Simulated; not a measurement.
# SiF6N2, r2SCAN: a self-consistent calculation at fixed positions

Program: an electronic-structure code (development build), plane waves with its own PAW datasets. The cell is strained, with displaced atoms. It was generated, and needn't be a real material.

## Input

Lengths are in Å, energies in eV and positions fractional. Keys for the starting density, mixing and convergence are left out.

```yaml
crystal:
  lattice:
    - [5.636116, -0.192621, 0.184441]
    - [-2.984873, 4.956407, 0.12161]
    - [0.15274, 0.204472, 4.864256]
  atoms:
    - { symbol: Si, position: [0.991812, 0.999505, 0.997987] }
    - { symbol: F, position: [0.111567, 0.813584, 0.248055] }
    - { symbol: F, position: [0.128241, 0.257919, 0.204931] }
    - { symbol: F, position: [0.758205, 0.911859, 0.18513] }
    - { symbol: F, position: [0.866629, 0.149034, 0.764252] }
    - { symbol: F, position: [0.312488, 0.159748, 0.821575] }
    - { symbol: F, position: [0.877536, 0.774152, 0.781022] }
    - { symbol: "N", position: [0.28914, 0.6809, 0.241688] }
    - { symbol: "N", position: [0.63463, 0.301499, 0.805913] }
kpoints:
  mp_grid: { grid: [4, 4, 4], shift: [0.5, 0.5, 0.0] }
magnetization:
  spin_polarized: false
scf:
  occupations: { method: fermi_dirac }
  lower_state_search: "off"
hamiltonian:
  pseudopotentials: { kind: paw }
  xc: r2scan
basis:
  ecutwfc: 500
```

## Result

- Free energy: -6253.1958 eV per cell, -694.7995 eV per atom (its zero depends on the PAW datasets)
- Energy extrapolated to zero smearing: -6253.1207 eV per cell
- Valence electrons: 56
- k-points at the start of the run: 32
- Spin: not polarised

Electrons near each atom are the smooth valence density's integral over a sphere (radii in Å: Si 1.40, F 0.96, N 1.02). The spheres may overlap, only waves up to 11 Å⁻¹ are summed, and the values aren't ionic charges.

| Atom | Electrons |
|---|---|
| Si 1 | 9.56 |
| F 2 | 6.70 |
| F 3 | 6.80 |
| F 4 | 7.01 |
| F 5 | 6.72 |
| F 6 | 6.84 |
| F 7 | 6.84 |
| N 8 | 4.19 |
| N 9 | 4.24 |

Long-wave Fourier components of the smooth valence density, as its integral over the cell times exp(-iG·r), in electrons:

| h k l | d, Å | Re | Im |
|---|---|---|---|
| 1 -1 0 | 5.018 | 10.6 | 0.41 |
| 0 0 1 | 4.842 | 12.5 | -0.23 |
| 0 1 0 | 4.837 | 14.7 | -1.53 |
| 1 0 0 | 4.711 | 14.3 | 0.42 |
| 0 1 1 | 3.586 | 16.6 | -1.73 |
| 1 0 1 | 3.561 | -9.80 | -2.92 |
| 1 -1 1 | 3.511 | 15.1 | 2.17 |
| 1 -1 -1 | 3.459 | -4.80 | -2.08 |
| 0 1 -1 | 3.279 | -7.12 | -3.49 |
| 1 0 -1 | 3.218 | 12.8 | 4.27 |
| 1 -2 0 | 2.889 | 0.10 | 3.65 |
| 2 -1 0 | 2.808 | -1.53 | 5.05 |
| 1 1 0 | 2.713 | 1.49 | 7.95 |
| 1 -2 -1 | 2.531 | -4.61 | -0.87 |

This state isn't known to be the ground state.
